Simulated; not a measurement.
# Os2LaSi2, PBEsol: a self-consistent calculation at fixed positions

Program: an electronic-structure code (development build), plane waves with its own PAW datasets. The cell is a crystal's, with a point defect. It was generated, and needn't be a real material.

## Input

Lengths are in Å, energies in eV and positions fractional. Keys for the starting density, mixing and convergence are left out.

```yaml
crystal:
  lattice:
    - [0.098676, 4.268393, 0.021434]
    - [4.260172, 0.098676, -0.064412]
    - [2.256581, 2.157859, -5.111079]
  atoms:
    - { symbol: Os, position: [0.75647, 0.252339, 0.499434], spin: 2, spin_axis: [1.0, 0.0, 0.0] }
    - { symbol: La, position: [0.25974, 0.761534, 0.493653] }
    - { symbol: Si, position: [0.377295, 0.385535, 0.251215] }
    - { symbol: Si, position: [0.634694, 0.627404, 0.7517] }
    - { symbol: Os, position: [0.991601, 0.992548, 0.000802], spin: 2, spin_axis: [-0.5, 0.86602, 0.0] }
kpoints:
  mp_grid: { grid: [5, 5, 4], shift: [0.5, 0.0, 0.5] }
magnetization:
  noncollinear: true
  spin_orbit: false
scf:
  occupations: { method: cold, width: 0.2413 }
hamiltonian:
  pseudopotentials: { kind: paw }
  xc: pbesol
basis:
  ecutwfc: 420
```

## Result

- Free energy: -29899.5470 eV per cell, -5979.9094 eV per atom (its zero depends on the PAW datasets)
- Energy extrapolated to zero smearing: -29899.5465 eV per cell
- Valence electrons: 51
- k-points at the start of the run: 50
- Spin: spinor wavefunctions
- Total spin moment of the cell: about (-0.2, 0.4, 0.0) μB

Electrons near each atom are the smooth valence density's integral over a sphere (radii in Å: Os 1.40, La 1.40, Si 1.40). The spheres may overlap, only waves up to 11 Å⁻¹ are summed, and the values aren't ionic charges. The spin moments are the program's own, under a smooth weight round each atom that overlaps its neighbours', so an atom can show some of a neighbour's spin and they needn't add up to the total.

| Atom | Electrons | Spin moment (x, y, z), μB |
|---|---|---|
| Os 1 | 14.95 | -0.01, 0.02, 0.00 |
| La 2 | 8.89 | 0.00, -0.01, 0.00 |
| Si 3 | 3.78 | 0.00, 0.00, 0.00 |
| Si 4 | 3.70 | 0.00, 0.00, 0.00 |
| Os 5 | 14.30 | -0.14, 0.26, 0.00 |

Long-wave Fourier components of the smooth valence density, as its integral over the cell times exp(-iG·r), in electrons:

| h k l | d, Å | Re | Im |
|---|---|---|---|
| 0 0 1 | 5.088 | -7.57 | -0.42 |
| 0 1 1 | 3.969 | 8.69 | 6.01 |
| 1 0 0 | 3.949 | 8.84 | 6.10 |
| 1 0 1 | 3.918 | 8.31 | -4.71 |
| 0 1 0 | 3.884 | 8.84 | -4.77 |
| 1 1 1 | 3.085 | -2.06 | 1.57 |
| 1 -1 0 | 2.945 | -1.95 | 0.25 |
| 0 1 2 | 2.693 | 9.02 | -4.53 |
| 1 0 -1 | 2.669 | 8.93 | -4.30 |
| 1 1 2 | 2.655 | 18.7 | 0.16 |
| 1 0 2 | 2.640 | 9.12 | 4.96 |
| 1 1 0 | 2.621 | 18.3 | -0.05 |
| 0 1 -1 | 2.614 | 8.44 | 5.06 |
| 1 -1 -1 | 2.581 | 17.9 | -0.22 |

This state isn't known to be the ground state.
